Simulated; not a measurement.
# Ga3Ag3Ca3, PBEsol: a self-consistent calculation at fixed positions

Program: an electronic-structure code (development build), plane waves with its own PAW datasets. The cell is a known structure type with other elements put in, at an estimated volume. It was generated, and needn't be a real material.

## Input

Lengths are in Å, energies in eV and positions fractional. Keys for the starting density, mixing and convergence are left out.

```yaml
crystal:
  lattice:
    - [6.99395, 0.0, 0.0]
    - [-3.496975, 6.056939, 0.0]
    - [0.0, 0.0, 4.143754]
  atoms:
    - { symbol: Ga, position: [0.3333, 0.6667, 0.0] }
    - { symbol: Ga, position: [0.6667, 0.3333, 0.0] }
    - { symbol: Ag, position: [0.2505, 0.0, 0.0] }
    - { symbol: Ag, position: [0.7495, 0.7495, 0.0] }
    - { symbol: Ag, position: [0.0, 0.2505, 0.0] }
    - { symbol: Ca, position: [0.5871, 0.0, 0.5] }
    - { symbol: Ca, position: [0.4129, 0.4129, 0.5] }
    - { symbol: Ca, position: [0.0, 0.5871, 0.5] }
    - { symbol: Ga, position: [0.0, 0.0, 0.5] }
kpoints:
  mp_grid: { grid: [3, 3, 4], shift: [0.0, 0.0, 0.0] }
magnetization:
  spin_polarized: false
scf:
  occupations: { method: fermi_dirac }
  lower_state_search: "off"
hamiltonian:
  pseudopotentials: { kind: paw }
  xc: pbesol
basis:
  ecutwfc: 420
```

## Result

- Free energy: -39180.6388 eV per cell, -4353.4043 eV per atom (its zero depends on the PAW datasets)
- Energy extrapolated to zero smearing: -39180.5607 eV per cell
- Valence electrons: 126
- k-points at the start of the run: 12
- Spin: not polarised

Electrons near each atom are the smooth valence density's integral over a sphere (radii in Å: Ga 1.40, Ag 1.40, Ca 1.40). The spheres may overlap, only waves up to 11 Å⁻¹ are summed, and the values aren't ionic charges.

| Atom | Electrons |
|---|---|
| Ga 1 | 12.12 |
| Ga 2 | 12.12 |
| Ag 3 | 18.22 |
| Ag 4 | 18.22 |
| Ag 5 | 18.22 |
| Ca 6 | 8.56 |
| Ca 7 | 8.56 |
| Ca 8 | 8.56 |
| Ga 9 | 12.11 |

Long-wave Fourier components of the smooth valence density, as the integral over the cell of the density times exp(-iG·r), in electrons:

| h k l | d, Å | Re | Im |
|---|---|---|---|
| 0 1 0 | 6.057 | 11.0 | 0.00 |
| 1 0 0 | 6.057 | 11.0 | 0.00 |
| 1 -1 0 | 6.057 | 10.9 | 0.00 |
| 0 0 1 | 4.144 | 34.8 | 0.00 |
| 1 1 0 | 3.497 | 7.58 | -15.8 |
| 1 -2 0 | 3.497 | 7.58 | -15.8 |
| 2 -1 0 | 3.497 | 7.58 | 15.8 |
| 0 1 1 | 3.420 | -1.37 | 0.00 |
| 0 1 -1 | 3.420 | -1.37 | 0.00 |
| 1 0 1 | 3.420 | -1.37 | 0.00 |
| 1 0 -1 | 3.420 | -1.37 | 0.00 |
| 1 -1 1 | 3.420 | -1.39 | 0.00 |
| 1 -1 -1 | 3.420 | -1.39 | 0.00 |
| 0 2 0 | 3.029 | -1.95 | 0.00 |

This state isn't known to be the ground state.
